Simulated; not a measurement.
# Pt4Sb4Fe4, PBE: a self-consistent calculation at fixed positions

Program: an electronic-structure code (development build), plane waves with its own PAW datasets. The cell is strained, with displaced atoms. It was generated, and needn't be a real material.

## Input

Lengths are in Å, energies in eV and positions fractional. Keys for the starting density, mixing and convergence are left out.

```yaml
crystal:
  lattice:
    - [6.492133, -0.005145, 0.037257]
    - [-0.005145, 6.465254, -0.076023]
    - [0.037257, -0.076023, 6.372993]
  atoms:
    - { symbol: Pt, position: [0.035624, 0.998217, 0.943705] }
    - { symbol: Pt, position: [0.482685, 0.96273, 0.514064] }
    - { symbol: Pt, position: [0.535639, 0.51511, 0.997038] }
    - { symbol: Pt, position: [0.943538, 0.476588, 0.480967] }
    - { symbol: Sb, position: [0.375488, 0.403311, 0.367587] }
    - { symbol: Sb, position: [0.155519, 0.633101, 0.872524] }
    - { symbol: Sb, position: [0.879089, 0.129989, 0.620291] }
    - { symbol: Sb, position: [0.613637, 0.860559, 0.111613] }
    - { symbol: Fe, position: [0.643809, 0.660453, 0.630885] }
    - { symbol: Fe, position: [0.889462, 0.35142, 0.101957] }
    - { symbol: Fe, position: [0.114998, 0.856502, 0.361819] }
    - { symbol: Fe, position: [0.352897, 0.098688, 0.887999] }
kpoints:
  mp_grid: { grid: [3, 3, 3], shift: [0.5, 0.0, 0.0] }
magnetization:
  spin_polarized: false
scf:
  occupations: { method: fermi_dirac }
  lower_state_search: "off"
hamiltonian:
  pseudopotentials: { kind: paw }
  xc: pbe
basis:
  ecutwfc: 420
```

## Result

- Free energy: -93942.7566 eV per cell, -7828.5630 eV per atom (its zero depends on the PAW datasets)
- Energy extrapolated to zero smearing: -93942.2769 eV per cell
- Valence electrons: 196
- k-points at the start of the run: 14
- Spin: not polarised

Electrons near each atom are the smooth valence density's integral over a sphere (radii in Å: Pt 1.40, Sb 1.40, Fe 1.40). The spheres may overlap, only waves up to 11 Å⁻¹ are summed, and the values aren't ionic charges.

| Atom | Electrons |
|---|---|
| Pt 1 | 17.26 |
| Pt 2 | 16.93 |
| Pt 3 | 17.13 |
| Pt 4 | 17.02 |
| Sb 5 | 12.91 |
| Sb 6 | 13.04 |
| Sb 7 | 13.20 |
| Sb 8 | 13.15 |
| Fe 9 | 15.50 |
| Fe 10 | 15.24 |
| Fe 11 | 15.10 |
| Fe 12 | 15.61 |

Long-wave Fourier components of the smooth valence density, as its integral over the cell times exp(-iG·r), in electrons:

| h k l | d, Å | Re | Im |
|---|---|---|---|
| 1 0 0 | 6.492 | 1.09 | 0.85 |
| 0 1 0 | 6.464 | 2.12 | 9.43 |
| 0 0 1 | 6.371 | 3.40 | 5.85 |
| 0 1 -1 | 4.592 | 3.57 | -16.0 |
| 1 -1 0 | 4.584 | -0.78 | -2.23 |
| 1 1 0 | 4.577 | 3.15 | -27.4 |
| 1 0 1 | 4.574 | -1.88 | -8.93 |
| 1 0 -1 | 4.521 | -1.11 | -5.31 |
| 0 1 1 | 4.485 | -0.21 | 3.86 |
| 1 -1 1 | 3.766 | 17.5 | 3.54 |
| 1 1 -1 | 3.733 | 12.8 | -1.30 |
| 1 1 1 | 3.702 | 24.0 | -5.20 |
| 1 -1 -1 | 3.678 | 17.4 | -9.99 |
| 2 0 0 | 3.246 | 37.1 | 0.52 |

This state isn't known to be the ground state.
